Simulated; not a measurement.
# Li6Tl6B2, r2SCAN: a self-consistent calculation at fixed positions

Program: an electronic-structure code (development build), plane waves with its own PAW datasets. The cell is a known structure type with other elements put in, at an estimated volume. It was generated, and needn't be a real material.

## Input

Lengths are in Å, energies in eV and positions fractional. Keys for the starting density, mixing and convergence are left out.

```yaml
crystal:
  lattice:
    - [5.085711, 0.0, 0.0]
    - [0.0, 9.060675, 0.0]
    - [-0.883834, 0.0, 6.186893]
  atoms:
    - { symbol: Li, position: [0.6772, 0.25, 0.4384] }
    - { symbol: Li, position: [0.3228, 0.75, 0.5616] }
    - { symbol: Tl, position: [0.7298, 0.5553, 0.329] }
    - { symbol: Tl, position: [0.2702, 0.0553, 0.671] }
    - { symbol: Tl, position: [0.2702, 0.4447, 0.671] }
    - { symbol: Tl, position: [0.7298, 0.9447, 0.329] }
    - { symbol: B, position: [0.396, 0.25, 0.254] }
    - { symbol: B, position: [0.604, 0.75, 0.746] }
    - { symbol: Li, position: [0.2461, 0.0858, 0.1722] }
    - { symbol: Li, position: [0.7539, 0.5858, 0.8278] }
    - { symbol: Li, position: [0.7539, 0.9142, 0.8278] }
    - { symbol: Li, position: [0.2461, 0.4142, 0.1722] }
    - { symbol: Tl, position: [0.8232, 0.25, 0.9746] }
    - { symbol: Tl, position: [0.1768, 0.75, 0.0254] }
kpoints:
  mp_grid: { grid: [4, 2, 3], shift: [0.5, 0.5, 0.0] }
magnetization:
  spin_polarized: false
scf:
  occupations: { method: fermi_dirac }
  lower_state_search: "off"
hamiltonian:
  pseudopotentials: { kind: paw }
  xc: r2scan
basis:
  ecutwfc: 500
```

## Result

- Free energy: -70286.5134 eV per cell, -5020.4652 eV per atom (its zero depends on the PAW datasets)
- Energy extrapolated to zero smearing: -70286.4305 eV per cell
- Valence electrons: 102
- k-points at the start of the run: 6
- Spin: not polarised

Electrons near each atom are the smooth valence density's integral over a sphere (radii in Å: Li 1.40, Tl 1.40, B 1.15). The spheres may overlap, only waves up to 11 Å⁻¹ are summed, and the values aren't ionic charges.

| Atom | Electrons |
|---|---|
| Li 1 | 3.13 |
| Li 2 | 3.13 |
| Tl 3 | 11.26 |
| Tl 4 | 11.26 |
| Tl 5 | 11.26 |
| Tl 6 | 11.26 |
| B 7 | 2.60 |
| B 8 | 2.60 |
| Li 9 | 3.19 |
| Li 10 | 3.19 |
| Li 11 | 3.19 |
| Li 12 | 3.19 |
| Tl 13 | 11.26 |
| Tl 14 | 11.26 |

Long-wave Fourier components of the smooth valence density, as its integral over the cell times exp(-iG·r), in electrons:

| h k l | d, Å | Re | Im |
|---|---|---|---|
| 0 0 1 | 6.187 | 0.75 | 0.00 |
| 0 1 1 | 5.109 | 4.44 | 0.00 |
| 0 1 -1 | 5.109 | -4.44 | 0.00 |
| 1 0 0 | 5.035 | -1.92 | 0.00 |
| 0 2 0 | 4.530 | 5.47 | 0.00 |
| 1 1 0 | 4.401 | 0.74 | 0.00 |
| 1 -1 0 | 4.401 | -0.74 | 0.00 |
| 1 0 -1 | 4.207 | -8.18 | 0.00 |
| 1 1 -1 | 3.816 | 11.7 | 0.00 |
| 1 -1 -1 | 3.816 | -11.7 | 0.00 |
| 1 0 1 | 3.660 | 29.8 | 0.00 |
| 0 2 1 | 3.655 | -23.0 | 0.00 |
| 0 2 -1 | 3.655 | -23.0 | 0.00 |
| 1 1 1 | 3.393 | 17.1 | 0.00 |

This state isn't known to be the ground state.
